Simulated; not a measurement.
# Cd8S7C, r2SCAN: a self-consistent calculation at fixed positions

Program: an electronic-structure code (development build), plane waves with its own PAW datasets. The cell is a crystal's, with a point defect. It was generated, and needn't be a real material.

## Input

Lengths are in Å, energies in eV and positions fractional. Keys for the starting density, mixing and convergence are left out.

```yaml
crystal:
  lattice:
    - [0.0, 5.7860961, 5.7860961]
    - [5.7860961, 0.0, 5.7860961]
    - [5.7860961, 5.7860961, 0.0]
  atoms:
    - { symbol: Cd, position: [0.0, 0.0, 0.0] }
    - { symbol: Cd, position: [0.0, 0.0, 0.5] }
    - { symbol: Cd, position: [0.0, 0.5, 0.0] }
    - { symbol: Cd, position: [0.0, 0.5, 0.5] }
    - { symbol: Cd, position: [0.5, 0.0, 0.0] }
    - { symbol: Cd, position: [0.5, 0.0, 0.5] }
    - { symbol: Cd, position: [0.5, 0.5, 0.0] }
    - { symbol: Cd, position: [0.5, 0.5, 0.5] }
    - { symbol: S, position: [0.125, 0.125, 0.125] }
    - { symbol: S, position: [0.125, 0.125, 0.625] }
    - { symbol: S, position: [0.125, 0.625, 0.125] }
    - { symbol: S, position: [0.125, 0.625, 0.625] }
    - { symbol: S, position: [0.625, 0.125, 0.125] }
    - { symbol: S, position: [0.625, 0.125, 0.625] }
    - { symbol: S, position: [0.625, 0.625, 0.125] }
    - { symbol: C, position: [0.625, 0.625, 0.625], spin: 2.0 }
kpoints:
  mp_grid: { grid: [3, 3, 3], shift: [0.0, 0.0, 0.0] }
magnetization:
  spin_polarized: true
scf:
  occupations: { method: gaussian, width: 0.0116 }
hamiltonian:
  pseudopotentials: { kind: paw }
  xc: r2scan
basis:
  ecutwfc: 500
```

## Result

- Free energy: -72743.6705 eV per cell, -4546.4794 eV per atom (its zero depends on the PAW datasets)
- Energy extrapolated to zero smearing: -72743.6703 eV per cell
- Valence electrons: 206
- k-points at the start of the run: 4
- Spin: collinear

Electrons near each atom are the smooth valence density's integral over a sphere (radii in Å: Cd 1.40, S 1.32, C 1.06). The spheres may overlap, only waves up to 11 Å⁻¹ are summed, and the values aren't ionic charges. The spin moments are the program's own, from other spheres that don't overlap.

| Atom | Electrons | Spin moment, μB |
|---|---|---|
| Cd 1 | 18.79 | 0.00 |
| Cd 2 | 18.79 | 0.00 |
| Cd 3 | 18.79 | 0.00 |
| Cd 4 | 18.74 | 0.02 |
| Cd 5 | 18.79 | 0.00 |
| Cd 6 | 18.74 | 0.02 |
| Cd 7 | 18.74 | 0.02 |
| Cd 8 | 18.74 | 0.02 |
| S 9 | 5.44 | 0.00 |
| S 10 | 5.42 | 0.04 |
| S 11 | 5.42 | 0.04 |
| S 12 | 5.42 | 0.04 |
| S 13 | 5.42 | 0.04 |
| S 14 | 5.42 | 0.04 |
| S 15 | 5.42 | 0.04 |
| C 16 | 3.24 | 1.27 |

Long-wave Fourier components of the smooth valence density, as its integral over the cell times exp(-iG·r), in electrons:

| h k l | d, Å | Re | Im |
|---|---|---|---|
| 0 0 1 | 6.681 | 1.05 | -1.04 |
| 0 1 0 | 6.681 | 1.05 | -1.04 |
| 1 0 0 | 6.681 | 1.05 | -1.04 |
| 1 1 1 | 6.681 | -1.05 | -1.04 |
| 0 1 1 | 5.786 | 0.00 | 1.33 |
| 1 0 1 | 5.786 | 0.00 | 1.33 |
| 1 1 0 | 5.786 | 0.00 | 1.33 |
| 0 1 -1 | 4.091 | -0.90 | 0.00 |
| 1 0 -1 | 4.091 | -0.90 | 0.00 |
| 1 1 2 | 4.091 | 0.90 | 0.00 |
| 1 2 1 | 4.091 | 0.90 | 0.00 |
| 1 -1 0 | 4.091 | -0.90 | 0.00 |
| 2 1 1 | 4.091 | 0.90 | 0.00 |
| 0 1 2 | 3.489 | -0.45 | -0.46 |

This state isn't known to be the ground state.
